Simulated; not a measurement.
# Be10B4Si2, a composed functional: a self-consistent calculation at fixed positions

Program: an electronic-structure code (development build), plane waves with its own PAW datasets. The cell is a known structure type with other elements put in, at an estimated volume. It was generated, and needn't be a real material.

## Input

Lengths are in Å, energies in eV and positions fractional. Keys for the starting density, mixing and convergence are left out.

```yaml
crystal:
  lattice:
    - [0.0, 5.121235, 0.0]
    - [5.121235, 0.0, 0.0]
    - [2.560618, 2.560618, -4.707532]
  atoms:
    - { symbol: Be, position: [0.8041, 0.3041, 0.7224] }
    - { symbol: Be, position: [0.3041, 0.4735, 0.7224] }
    - { symbol: Be, position: [0.4735, 0.9735, 0.7224] }
    - { symbol: Be, position: [0.9735, 0.8041, 0.7224] }
    - { symbol: Be, position: [0.6959, 0.5265, 0.2776] }
    - { symbol: Be, position: [0.1959, 0.6959, 0.2776] }
    - { symbol: Be, position: [0.0265, 0.1959, 0.2776] }
    - { symbol: Be, position: [0.5265, 0.0265, 0.2776] }
    - { symbol: Be, position: [0.0, 0.0, 0.0] }
    - { symbol: Be, position: [0.5, 0.5, 0.0] }
    - { symbol: B, position: [0.875, 0.375, 0.0] }
    - { symbol: B, position: [0.375, 0.125, 0.0] }
    - { symbol: B, position: [0.125, 0.625, 0.0] }
    - { symbol: B, position: [0.625, 0.875, 0.0] }
    - { symbol: Si, position: [0.25, 0.25, 0.5] }
    - { symbol: Si, position: [0.75, 0.75, 0.5] }
kpoints:
  mp_grid: { grid: [4, 4, 4], shift: [0.0, 0.0, 0.5] }
magnetization:
  spin_polarized: false
scf:
  occupations: { method: methfessel_paxton, width: 0.0198 }
  lower_state_search: "off"
hamiltonian:
  pseudopotentials: { kind: paw }
  xc:
    exchange: { pbe: { weight: 1.0, kappa: 0.474, mu: 0.2406 } }
    correlation: pbesol
basis:
  ecutwfc: 420
```

## Result

- Free energy: -2816.8693 eV per cell, -176.0543 eV per atom (its zero depends on the PAW datasets)
- Energy extrapolated to zero smearing: -2816.8694 eV per cell
- Valence electrons: 40
- k-points at the start of the run: 11
- Spin: not polarised

Electrons near each atom are the smooth valence density's integral over a sphere (radii in Å: Be 1.31, B 1.15, Si 1.40). The spheres may overlap, only waves up to 11 Å⁻¹ are summed, and the values aren't ionic charges.

| Atom | Electrons |
|---|---|
| Be 1 | 2.67 |
| Be 2 | 2.67 |
| Be 3 | 2.67 |
| Be 4 | 2.67 |
| Be 5 | 2.67 |
| Be 6 | 2.67 |
| Be 7 | 2.67 |
| Be 8 | 2.67 |
| Be 9 | 2.81 |
| Be 10 | 2.81 |
| B 11 | 3.29 |
| B 12 | 3.29 |
| B 13 | 3.29 |
| B 14 | 3.29 |
| Si 15 | 4.19 |
| Si 16 | 4.19 |

Long-wave Fourier components of the smooth valence density, as its integral over the cell times exp(-iG·r), in electrons:

| h k l | d, Å | Re | Im |
|---|---|---|---|
| 0 0 1 | 4.707 | 4.94 | 0.00 |
| 1 1 1 | 3.621 | -0.18 | 0.00 |
| 1 -1 0 | 3.621 | -0.18 | 0.00 |
| 1 1 0 | 2.870 | -3.51 | 0.00 |
| 1 -1 1 | 2.870 | -3.51 | 0.00 |
| 1 -1 -1 | 2.870 | -3.51 | 0.00 |
| 1 1 2 | 2.870 | -3.51 | 0.00 |
| 0 2 1 | 2.561 | 0.48 | 0.00 |
| 2 0 1 | 2.561 | 0.48 | 0.00 |
| 0 0 2 | 2.354 | 3.07 | 0.00 |
| 1 -2 0 | 2.225 | 1.54 | 0.00 |
| 1 -2 -1 | 2.225 | 1.54 | 0.00 |
| 2 -1 0 | 2.225 | -1.54 | 0.00 |
| 2 -1 1 | 2.225 | -1.54 | 0.00 |

This state isn't known to be the ground state.
